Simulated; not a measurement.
# Tm2Pt4, PBE +U: a self-consistent calculation at fixed positions

Program: an electronic-structure code (development build), plane waves with its own PAW datasets. The cell matches entry 2310232 of the Crystallography Open Database, at 1.003 times its volume per atom.

## Input

Lengths are in Å, energies in eV and positions fractional. Keys for the starting density, mixing and convergence are left out.

```yaml
crystal:
  lattice:
    - [0.0, 3.78212116, 3.78212116]
    - [3.78212116, 0.0, 3.78212116]
    - [3.78212116, 3.78212116, 0.0]
  atoms:
    - { symbol: Tm, position: [0.0, 0.0, 0.0] }
    - { symbol: Tm, position: [0.25, 0.25, 0.25] }
    - { symbol: Pt, position: [0.625, 0.625, 0.625] }
    - { symbol: Pt, position: [0.125, 0.625, 0.625] }
    - { symbol: Pt, position: [0.625, 0.625, 0.125] }
    - { symbol: Pt, position: [0.625, 0.125, 0.625] }
kpoints:
  mp_grid: { grid: [4, 4, 4], shift: [0.0, 0.0, 0.0] }
magnetization:
  spin_polarized: true
scf:
  occupations: { method: fermi_dirac }
hamiltonian:
  pseudopotentials: { kind: paw }
  xc: pbe
  hubbard:
    projectors: all-electron-ortho-atomic
    sites: [{ species: Tm, l: f, u_eff: 4.49 }]
basis:
  ecutwfc: 420
```

## Result

- Free energy: -75920.1008 eV per cell, -12653.3501 eV per atom (its zero depends on the PAW datasets)
- Energy extrapolated to zero smearing: -75919.9998 eV per cell
- Valence electrons: 118
- k-points at the start of the run: 36 (the crystal's symmetry wasn't imposed)
- Spin: collinear
- Total spin moment of the cell: about 2.6 μB

Electrons near each atom are the smooth valence density's integral over a sphere (radii in Å: Tm 1.40, Pt 1.40). The spheres may overlap, only waves up to 11 Å⁻¹ are summed, and the values aren't ionic charges. The spin moments are the program's own, from other spheres that don't overlap.

| Atom | Electrons | Spin moment, μB |
|---|---|---|
| Tm 1 | 20.93 | 1.33 |
| Tm 2 | 20.93 | 1.33 |
| Pt 3 | 17.27 | 0.00 |
| Pt 4 | 17.27 | 0.00 |
| Pt 5 | 17.27 | 0.00 |
| Pt 6 | 17.27 | 0.00 |

Long-wave Fourier components of the smooth valence density, as its integral over the cell times exp(-iG·r), in electrons:

| h k l | d, Å | Re | Im |
|---|---|---|---|
| 0 0 1 | 4.367 | -1.13 | 1.13 |
| 0 1 0 | 4.367 | -1.13 | 1.13 |
| 1 0 0 | 4.367 | -1.13 | 1.13 |
| 1 1 1 | 4.367 | -1.13 | -1.13 |
| 0 1 -1 | 2.674 | 29.3 | 0.00 |
| 1 0 -1 | 2.674 | 29.3 | 0.00 |
| 1 1 2 | 2.674 | 29.3 | 0.00 |
| 1 2 1 | 2.674 | 29.3 | 0.00 |
| 1 -1 0 | 2.674 | 29.3 | 0.00 |
| 2 1 1 | 2.674 | 29.3 | 0.00 |
| 0 1 2 | 2.281 | 24.2 | 24.2 |
| 0 2 1 | 2.281 | 24.2 | 24.2 |
| 1 0 2 | 2.281 | 24.3 | 24.3 |
| 1 1 -1 | 2.281 | 24.3 | -24.3 |

A later search on this cell and these settings reached a lower state, so the state above isn't the ground state. An open f shell has many self-consistent states, and a run often ends in a higher one.
